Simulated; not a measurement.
# Cl6SnC2, r2SCAN: a self-consistent calculation at fixed positions

Program: an electronic-structure code (development build), plane waves with its own PAW datasets. The cell is a known structure type with other elements put in, then strained and with its atoms displaced. It was generated, and needn't be a real material.

## Input

Lengths are in Å, energies in eV and positions fractional. Keys for the starting density, mixing and convergence are left out.

```yaml
crystal:
  lattice:
    - [0.010488, 4.523444, 4.560543]
    - [4.562941, 0.009118, 4.561913]
    - [4.522376, 4.484249, 0.049683]
  atoms:
    - { symbol: Cl, position: [0.741057, 0.238385, 0.262449] }
    - { symbol: Cl, position: [0.250346, 0.737497, 0.258487] }
    - { symbol: Cl, position: [0.246777, 0.741417, 0.766221] }
    - { symbol: Cl, position: [0.73346, 0.242697, 0.754078] }
    - { symbol: Cl, position: [0.258461, 0.245857, 0.739184] }
    - { symbol: Cl, position: [0.721595, 0.760644, 0.256795] }
    - { symbol: Sn, position: [0.504232, 0.505902, 0.507387] }
    - { symbol: C, position: [0.256955, 0.264024, 0.221421] }
    - { symbol: C, position: [0.754322, 0.755215, 0.725269] }
kpoints:
  mp_grid: { grid: [4, 4, 4], shift: [0.5, 0.0, 0.5] }
magnetization:
  spin_polarized: false
scf:
  occupations: { method: fermi_dirac }
  lower_state_search: "off"
hamiltonian:
  pseudopotentials: { kind: paw }
  xc: r2scan
basis:
  ecutwfc: 500
```

## Result

- Free energy: -13030.7666 eV per cell, -1447.8630 eV per atom (its zero depends on the PAW datasets)
- Energy extrapolated to zero smearing: -13030.6286 eV per cell
- Valence electrons: 64
- k-points at the start of the run: 32
- Spin: not polarised

Electrons near each atom are the smooth valence density's integral over a sphere (radii in Å: Cl 1.28, Sn 1.40, C 1.06). The spheres may overlap, only waves up to 11 Å⁻¹ are summed, and the values aren't ionic charges.

| Atom | Electrons |
|---|---|
| Cl 1 | 6.24 |
| Cl 2 | 6.28 |
| Cl 3 | 6.29 |
| Cl 4 | 6.37 |
| Cl 5 | 6.26 |
| Cl 6 | 6.37 |
| Sn 7 | 13.16 |
| C 8 | 2.71 |
| C 9 | 2.71 |

Long-wave Fourier components of the smooth valence density, as its integral over the cell times exp(-iG·r), in electrons:

| h k l | d, Å | Re | Im |
|---|---|---|---|
| 1 1 1 | 5.251 | -11.3 | 1.13 |
| 0 1 0 | 5.236 | -10.9 | 0.38 |
| 1 0 0 | 5.235 | -13.3 | 0.15 |
| 0 0 1 | 5.174 | -11.7 | 0.53 |
| 0 1 1 | 4.537 | 15.0 | -1.07 |
| 1 1 0 | 4.536 | 15.0 | 1.64 |
| 1 0 1 | 4.499 | 15.0 | -1.40 |
| 1 2 1 | 3.226 | 4.86 | -1.05 |
| 2 1 1 | 3.212 | 5.12 | -2.49 |
| 1 -1 0 | 3.205 | 4.92 | 1.09 |
| 1 0 -1 | 3.190 | 5.11 | -1.36 |
| 1 1 2 | 3.184 | 4.80 | 0.49 |
| 0 1 -1 | 3.177 | 4.84 | -0.25 |
| 2 2 1 | 2.748 | -7.19 | 1.27 |

This state isn't known to be the ground state.
